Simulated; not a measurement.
# Ba2O6TbSb, PBE: a self-consistent calculation at fixed positions

Program: an electronic-structure code (development build), plane waves with its own PAW datasets. The cell is strained, with displaced atoms. It was generated, and needn't be a real material.

## Input

Lengths are in Å, energies in eV and positions fractional. Keys for the starting density, mixing and convergence are left out.

```yaml
crystal:
  lattice:
    - [-0.043401, 4.251721, 4.287755]
    - [4.244299, -0.067117, 4.311472]
    - [4.242045, 4.273184, -0.064864]
  atoms:
    - { symbol: Ba, position: [0.274528, 0.210243, 0.231057] }
    - { symbol: Ba, position: [0.763234, 0.695362, 0.773339] }
    - { symbol: O, position: [0.760599, 0.260866, 0.284566] }
    - { symbol: O, position: [0.232451, 0.768983, 0.194806] }
    - { symbol: O, position: [0.209573, 0.75897, 0.77743] }
    - { symbol: O, position: [0.783213, 0.225225, 0.793439] }
    - { symbol: O, position: [0.221651, 0.238349, 0.795677] }
    - { symbol: O, position: [0.799488, 0.768984, 0.270525] }
    - { symbol: Tb, position: [0.478578, 0.522714, 0.507573] }
    - { symbol: Sb, position: [0.996568, 0.999005, 0.960776] }
kpoints:
  mp_grid: { grid: [4, 4, 4], shift: [0.0, 0.5, 0.5] }
magnetization:
  spin_polarized: false
scf:
  occupations: { method: fermi_dirac }
  lower_state_search: "off"
hamiltonian:
  pseudopotentials: { kind: paw }
  xc: pbe
basis:
  ecutwfc: 420
```

## Result

- Free energy: -31733.5351 eV per cell, -3173.3535 eV per atom (its zero depends on the PAW datasets)
- Energy extrapolated to zero smearing: -31733.1013 eV per cell
- Valence electrons: 90
- k-points at the start of the run: 32
- Spin: not polarised

Electrons near each atom are the smooth valence density's integral over a sphere (radii in Å: Ba 1.40, O 0.95, Tb 1.40, Sb 1.40). The spheres may overlap, only waves up to 11 Å⁻¹ are summed, and the values aren't ionic charges.

| Atom | Electrons |
|---|---|
| Ba 1 | 7.36 |
| Ba 2 | 7.37 |
| O 3 | 5.61 |
| O 4 | 5.66 |
| O 5 | 5.84 |
| O 6 | 5.95 |
| O 7 | 5.68 |
| O 8 | 5.69 |
| Tb 9 | 17.06 |
| Sb 10 | 14.82 |

Long-wave Fourier components of the smooth valence density, as its integral over the cell times exp(-iG·r), in electrons:

| h k l | d, Å | Re | Im |
|---|---|---|---|
| 0 1 0 | 4.997 | -1.51 | 2.08 |
| 0 0 1 | 4.994 | 1.75 | 3.39 |
| 1 0 0 | 4.962 | 2.30 | -1.82 |
| 1 1 1 | 4.895 | -0.35 | 3.22 |
| 1 1 0 | 4.331 | 25.5 | -0.93 |
| 1 0 1 | 4.295 | 25.0 | 1.79 |
| 0 1 1 | 4.264 | 24.5 | -2.24 |
| 0 1 -1 | 3.082 | 19.0 | -1.40 |
| 1 0 -1 | 3.054 | 18.8 | -5.24 |
| 1 -1 0 | 3.043 | 17.8 | -0.68 |
| 1 2 1 | 3.024 | 18.2 | 8.15 |
| 2 1 1 | 3.019 | 20.0 | 6.43 |
| 1 1 2 | 3.010 | 18.1 | 2.65 |
| 1 1 -1 | 2.625 | -3.71 | -2.76 |

This state isn't known to be the ground state.
